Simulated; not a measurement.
# Pb2Ti3S2, LDA with spin-orbit coupling: a self-consistent calculation at fixed positions

Program: an electronic-structure code (development build), plane waves with its own PAW datasets. The cell is a known structure type with other elements put in, at an estimated volume. It was generated, and needn't be a real material.

## Input

Lengths are in Å, energies in eV and positions fractional. Keys for the starting density, mixing and convergence are left out.

```yaml
crystal:
  lattice:
    - [2.90647139, -1.67804912, -4.74624248]
    - [0.0, 3.35610941, -4.74624248]
    - [2.90647139, 1.67804912, 4.74624248]
  atoms:
    - { symbol: Pb, position: [0.0, 0.0, 0.0] }
    - { symbol: Pb, position: [0.5, 0.5, 0.5] }
    - { symbol: Ti, position: [0.5, 0.0, 0.5], spin: 1, spin_axis: [0.5, 0.28867, 0.8165] }
    - { symbol: Ti, position: [0.0, 0.5, 0.5], spin: 1, spin_axis: [0.5, 0.28867, 0.8165] }
    - { symbol: Ti, position: [0.0, 0.0, 0.5], spin: 1, spin_axis: [0.5, 0.28867, 0.8165] }
    - { symbol: S, position: [0.285, 0.285, 0.855] }
    - { symbol: S, position: [0.715, 0.715, 0.145] }
kpoints:
  mp_grid: { grid: [4, 4, 4], shift: [0.0, 0.0, 0.0] }
magnetization:
  noncollinear: true
  spin_orbit: true
scf:
  occupations: { method: fermi_dirac }
hamiltonian:
  pseudopotentials: { kind: paw_fr }
  xc: lda
basis:
  ecutwfc: 420
```

## Result

- Free energy: -32373.5457 eV per cell, -4624.7922 eV per atom (its zero depends on the PAW datasets)
- Energy extrapolated to zero smearing: -32373.4619 eV per cell
- Valence electrons: 76
- k-points at the start of the run: 36
- Spin: spinor wavefunctions, with every site's spin moment under 0.01 μB

Electrons near each atom are the smooth valence density's integral over a sphere (radii in Å: Pb 1.40, Ti 1.40, S 1.32). The spheres may overlap, only waves up to 11 Å⁻¹ are summed, and the values aren't ionic charges.

| Atom | Electrons |
|---|---|
| Pb 1 | 12.22 |
| Pb 2 | 12.24 |
| Ti 3 | 11.12 |
| Ti 4 | 11.12 |
| Ti 5 | 11.12 |
| S 6 | 5.43 |
| S 7 | 5.43 |

Long-wave Fourier components of the smooth valence density, as its integral over the cell times exp(-iG·r), in electrons:

| h k l | d, Å | Re | Im |
|---|---|---|---|
| 0 1 0 | 4.746 | 7.70 | 0.00 |
| 0 0 1 | 4.746 | -23.5 | 0.00 |
| 1 0 0 | 4.746 | 7.70 | 0.00 |
| 1 1 -1 | 4.746 | 7.70 | 0.00 |
| 0 1 -1 | 4.110 | 3.53 | 0.00 |
| 1 1 0 | 4.110 | 3.53 | 0.00 |
| 1 0 -1 | 4.110 | 3.53 | 0.00 |
| 0 1 1 | 2.906 | 10.5 | 0.00 |
| 1 -1 0 | 2.906 | 12.4 | 0.00 |
| 1 0 1 | 2.906 | 10.5 | 0.00 |
| 1 2 -1 | 2.906 | 12.4 | 0.00 |
| 1 1 -2 | 2.906 | 10.5 | 0.00 |
| 2 1 -1 | 2.906 | 12.4 | 0.00 |
| 1 -1 -1 | 2.479 | 8.15 | 0.00 |

This state isn't known to be the ground state.
